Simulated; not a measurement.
# P8Na2Au2, r2SCAN: a self-consistent calculation at fixed positions

Program: an electronic-structure code (development build), plane waves with its own PAW datasets. The cell is a known structure type with other elements put in, at an estimated volume, with no exact symmetry. It was generated, and needn't be a real material.

## Input

Lengths are in Å, energies in eV and positions fractional. Keys for the starting density, mixing and convergence are left out.

```yaml
crystal:
  lattice:
    - [0.22235441, 6.5642607, -0.13125137]
    - [6.20641097, 0.22235441, 0.04370331]
    - [3.17374086, 3.5153674, -5.83733765]
  atoms:
    - { symbol: P, position: [0.806442, 0.314663, 0.730181] }
    - { symbol: P, position: [0.314892, 0.464499, 0.727972] }
    - { symbol: P, position: [0.452713, 0.960721, 0.727099] }
    - { symbol: P, position: [0.946998, 0.819615, 0.72741] }
    - { symbol: P, position: [0.692702, 0.540877, 0.275374] }
    - { symbol: P, position: [0.187919, 0.692359, 0.254638] }
    - { symbol: P, position: [0.03757, 0.195721, 0.271138] }
    - { symbol: P, position: [0.545809, 0.037842, 0.270357] }
    - { symbol: Na, position: [0.249615, 0.261165, 0.497119] }
    - { symbol: Na, position: [0.7535, 0.762011, 0.503453] }
    - { symbol: Au, position: [0.49273, 0.989315, 0.01207] }
    - { symbol: Au, position: [0.996675, 0.499225, 0.005894] }
kpoints:
  mp_grid: { grid: [3, 4, 3], shift: [0.0, 0.5, 0.5] }
magnetization:
  spin_polarized: false
scf:
  occupations: { method: fermi_dirac, width: 0.1343 }
  lower_state_search: "off"
hamiltonian:
  pseudopotentials: { kind: paw }
  xc: r2scan
basis:
  ecutwfc: 500
```

## Result

- Free energy: -35366.1232 eV per cell, -2947.1769 eV per atom (its zero depends on the PAW datasets)
- Energy extrapolated to zero smearing: -35365.9469 eV per cell
- Valence electrons: 96
- k-points at the start of the run: 18
- Spin: not polarised

Electrons near each atom are the smooth valence density's integral over a sphere (radii in Å: P 1.39, Na 1.40, Au 1.40). The spheres may overlap, only waves up to 11 Å⁻¹ are summed, and the values aren't ionic charges.

| Atom | Electrons |
|---|---|
| P 1 | 4.25 |
| P 2 | 4.43 |
| P 3 | 4.21 |
| P 4 | 4.23 |
| P 5 | 4.55 |
| P 6 | 4.47 |
| P 7 | 4.41 |
| P 8 | 4.29 |
| Na 9 | 8.63 |
| Na 10 | 8.69 |
| Au 11 | 18.40 |
| Au 12 | 18.63 |

Long-wave Fourier components of the smooth valence density, as its integral over the cell times exp(-iG·r), in electrons:

| h k l | d, Å | Re | Im |
|---|---|---|---|
| 1 0 1 | 5.804 | -0.35 | -0.61 |
| 0 0 1 | 5.789 | 12.8 | -1.85 |
| 1 0 0 | 5.600 | 0.12 | 0.02 |
| 0 1 0 | 5.499 | 0.05 | 1.09 |
| 0 1 1 | 5.426 | -0.37 | 0.76 |
| 1 1 1 | 4.666 | -19.9 | -1.15 |
| 1 -1 0 | 4.350 | -19.1 | 1.13 |
| 1 1 2 | 3.665 | -40.3 | 2.09 |
| 1 1 0 | 3.602 | -40.3 | -0.76 |
| 1 -1 1 | 3.545 | -40.2 | 1.15 |
| 1 -1 -1 | 3.414 | -39.7 | -2.66 |
| 1 0 2 | 3.388 | 0.26 | 0.43 |
| 0 1 -1 | 3.300 | 0.02 | 1.33 |
| 2 0 1 | 3.274 | 28.7 | -0.41 |

This state isn't known to be the ground state.
